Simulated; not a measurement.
# Mn2, PBE: a self-consistent calculation at fixed positions

Program: an electronic-structure code (development build), plane waves with its own PAW datasets. The cell is a known structure type with other elements put in, at an estimated volume. It was generated, and needn't be a real material.

## Input

Lengths are in Å, energies in eV and positions fractional. Keys for the starting density, mixing and convergence are left out.

```yaml
crystal:
  lattice:
    - [2.65153483, 0.0, 0.0]
    - [-1.32576742, 2.29629652, 0.0]
    - [0.0, 0.0, 4.29548643]
  atoms:
    - { symbol: Mn, position: [0.333333333, 0.666666667, 0.25], spin: 4.01, spin_axis: [0.0, 0.0, 1.0] }
    - { symbol: Mn, position: [0.666666667, 0.333333333, 0.75], spin: 4.01, spin_axis: [0.89991, 0.0, -0.43608] }
kpoints:
  mp_grid: { grid: [8, 8, 4], shift: [0.0, 0.0, 0.0] }
magnetization:
  noncollinear: true
  spin_orbit: false
scf:
  occupations: { method: fermi_dirac, width: 0.0301 }
hamiltonian:
  pseudopotentials: { kind: paw }
  xc: pbe
basis:
  ecutwfc: 420
```

## Result

The moments were held by a constraint that the input above leaves out: spin_locking {"lock_directions": true}.

- Free energy: -7797.0334 eV per cell, -3898.5167 eV per atom (its zero depends on the PAW datasets)
- Energy extrapolated to zero smearing: -7797.0287 eV per cell
- Valence electrons: 30
- k-points at the start of the run: 30
- Spin: spinor wavefunctions
- Total spin moment of the cell: about (1.5, 0.0, 0.9) μB

Electrons near each atom are the smooth valence density's integral over a sphere (radii in Å: Mn 1.40). The spheres may overlap, only waves up to 11 Å⁻¹ are summed, and the values aren't ionic charges. The spin moments are the program's own, under a smooth weight round each atom that overlaps its neighbours', so an atom can show some of a neighbour's spin and they needn't add up to the total.

| Atom | Electrons | Spin moment (x, y, z), μB |
|---|---|---|
| Mn 1 | 14.63 | 0.02, 0.00, 1.53 |
| Mn 2 | 14.63 | 1.38, 0.00, -0.65 |

Long-wave Fourier components of the smooth valence density, as its integral over the cell times exp(-iG·r), in electrons:

| h k l | d, Å | Re | Im |
|---|---|---|---|
| 0 1 0 | 2.296 | -8.48 | 0.00 |
| 1 0 0 | 2.296 | -8.48 | 0.00 |
| 1 -1 0 | 2.296 | -8.48 | 0.00 |
| 0 0 2 | 2.148 | -15.9 | 0.00 |
| 0 1 1 | 2.025 | 13.0 | 0.00 |
| 0 1 -1 | 2.025 | -13.0 | 0.00 |
| 1 0 1 | 2.025 | -13.0 | 0.00 |
| 1 0 -1 | 2.025 | 13.0 | 0.00 |
| 1 -1 1 | 2.025 | 13.0 | 0.00 |
| 1 -1 -1 | 2.025 | -13.0 | 0.00 |
| 0 1 2 | 1.569 | 5.56 | 0.00 |
| 0 1 -2 | 1.569 | 5.56 | 0.00 |
| 1 0 2 | 1.569 | 5.56 | 0.00 |
| 1 0 -2 | 1.569 | 5.56 | 0.00 |
